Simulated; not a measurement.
# KScS2, r2SCAN: a self-consistent calculation at fixed positions

Program: an electronic-structure code (development build), plane waves with its own PAW datasets. The cell matches entry 2020007 of the Crystallography Open Database, at 1.021 times its volume per atom.

## Input

Lengths are in Å, energies in eV and positions fractional. Keys for the starting density, mixing and convergence are left out.

```yaml
crystal:
  lattice:
    - [3.836639, 0.0, 0.0]
    - [-1.91832, 3.322631, 0.0]
    - [0.0, -2.215084, 7.289141]
  atoms:
    - { symbol: K, position: [0.0, 0.0, 0.0] }
    - { symbol: Sc, position: [0.5, 0.0, 0.5] }
    - { symbol: S, position: [0.23113, 0.46226, 0.69339] }
    - { symbol: S, position: [0.76887, 0.53774, 0.30661] }
kpoints:
  mp_grid: { grid: [6, 6, 3], shift: [0.0, 0.0, 0.0] }
magnetization:
  spin_polarized: false
scf:
  occupations: { method: fermi_dirac }
  lower_state_search: "off"
hamiltonian:
  pseudopotentials: { kind: paw }
  xc: r2scan
basis:
  ecutwfc: 500
```

## Result

- Free energy: -5502.8501 eV per cell, -1375.7125 eV per atom (its zero depends on the PAW datasets)
- Energy extrapolated to zero smearing: -5502.8501 eV per cell
- Valence electrons: 32
- k-points at the start of the run: 34
- Spin: not polarised

Electrons near each atom are the smooth valence density's integral over a sphere (radii in Å: K 1.40, Sc 1.40, S 1.32). The spheres may overlap, only waves up to 11 Å⁻¹ are summed, and the values aren't ionic charges.

| Atom | Electrons |
|---|---|
| K 1 | 7.87 |
| Sc 2 | 9.43 |
| S 3 | 5.42 |
| S 4 | 5.42 |

Long-wave Fourier components of the smooth valence density, as its integral over the cell times exp(-iG·r), in electrons:

| h k l | d, Å | Re | Im |
|---|---|---|---|
| 0 0 1 | 7.289 | -5.53 | 0.00 |
| 0 0 2 | 3.645 | 7.59 | 0.00 |
| 0 1 -1 | 3.285 | -0.46 | 0.00 |
| 1 0 0 | 3.285 | -0.46 | 0.00 |
| 1 -1 0 | 3.285 | -0.46 | 0.00 |
| 0 1 0 | 3.179 | 6.07 | 0.00 |
| 1 0 -1 | 3.179 | 6.07 | 0.00 |
| 1 -1 1 | 3.179 | 6.07 | 0.00 |
| 1 0 1 | 2.839 | 15.1 | 0.00 |
| 0 1 -2 | 2.839 | 15.1 | 0.00 |
| 1 -1 -1 | 2.839 | 15.1 | 0.00 |
| 0 1 1 | 2.646 | 1.20 | 0.00 |
| 1 0 -2 | 2.646 | 1.20 | 0.00 |
| 1 -1 2 | 2.646 | 1.20 | 0.00 |

This state isn't known to be the ground state.
